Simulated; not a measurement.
# I2Sb2Se4Cr2, PBE +U: a self-consistent calculation at fixed positions

Program: an electronic-structure code (development build), plane waves with its own PAW datasets. The cell is a known structure type with other elements put in, at an estimated volume. It was generated, and needn't be a real material.

## Input

Lengths are in Å, energies in eV and positions fractional. Keys for the starting density, mixing and convergence are left out.

```yaml
crystal:
  lattice:
    - [0.0, 4.02393, 0.0]
    - [6.639749, -2.011965, 0.0]
    - [0.223306, 0.0, -10.072558]
  atoms:
    - { symbol: I, position: [0.36336, 0.72672, 0.9229] }
    - { symbol: I, position: [0.63664, 0.27328, 0.0771] }
    - { symbol: Sb, position: [0.29385, 0.5877, 0.31524] }
    - { symbol: Sb, position: [0.70615, 0.4123, 0.68476] }
    - { symbol: Se, position: [0.07442, 0.14884, 0.74199] }
    - { symbol: Se, position: [0.92558, 0.85116, 0.25801] }
    - { symbol: Se, position: [0.3611, 0.7222, 0.55477] }
    - { symbol: Se, position: [0.6389, 0.2778, 0.44523] }
    - { symbol: Cr, position: [0.0, 0.0, 0.5] }
    - { symbol: Cr, position: [0.0, 0.0, 0.0] }
kpoints:
  mp_grid: { grid: [5, 3, 2], shift: [0.5, 0.0, 0.0] }
magnetization:
  spin_polarized: true
  magnetic_field: -58.58
scf:
  occupations: { method: fermi_dirac, width: 0.0339 }
hamiltonian:
  pseudopotentials: { kind: paw }
  xc: pbe
  hubbard:
    projectors: all-electron-ortho-atomic
    sites: [{ species: Cr, l: d, u_eff: 2.52 }]
basis:
  ecutwfc: 420
```

## Result

- Free energy: -56627.4782 eV per cell, -5662.7478 eV per atom (its zero depends on the PAW datasets)
- Energy extrapolated to zero smearing: -56627.4742 eV per cell
- Valence electrons: 156
- k-points at the start of the run: 16
- Spin: collinear
- Total spin moment of the cell: about -8.0 μB

Electrons near each atom are the smooth valence density's integral over a sphere (radii in Å: I 1.40, Sb 1.40, Se 1.40, Cr 1.40). The spheres may overlap, only waves up to 11 Å⁻¹ are summed, and the values aren't ionic charges. The spin moments are the program's own, from other spheres that don't overlap.

| Atom | Electrons | Spin moment, μB |
|---|---|---|
| I 1 | 15.12 | 0.09 |
| I 2 | 15.12 | 0.09 |
| Sb 3 | 12.96 | -0.04 |
| Sb 4 | 12.96 | -0.04 |
| Se 5 | 15.03 | 0.07 |
| Se 6 | 15.03 | 0.07 |
| Se 7 | 15.01 | 0.07 |
| Se 8 | 15.01 | 0.07 |
| Cr 9 | 12.91 | -3.70 |
| Cr 10 | 12.91 | -3.74 |

Long-wave Fourier components of the smooth valence density, as its integral over the cell times exp(-iG·r), in electrons:

| h k l | d, Å | Re | Im |
|---|---|---|---|
| 0 0 1 | 10.073 | -13.2 | 0.00 |
| 0 1 0 | 6.638 | 10.9 | 0.00 |
| 0 1 1 | 5.600 | 20.4 | 0.00 |
| 0 1 -1 | 5.487 | -3.47 | 0.00 |
| 0 0 2 | 5.036 | 17.0 | 0.00 |
| 0 1 2 | 4.056 | -0.83 | 0.00 |
| 0 1 -2 | 3.970 | 28.2 | 0.00 |
| 1 0 0 | 3.851 | 6.10 | 0.00 |
| 1 -1 0 | 3.851 | 6.10 | 0.00 |
| 1 0 1 | 3.605 | 9.78 | 0.00 |
| 1 -1 -1 | 3.605 | 9.78 | 0.00 |
| 1 0 -1 | 3.589 | -5.36 | 0.00 |
| 1 -1 1 | 3.589 | -5.36 | 0.00 |
| 0 0 3 | 3.357 | 12.1 | 0.00 |

This state isn't known to be the ground state.
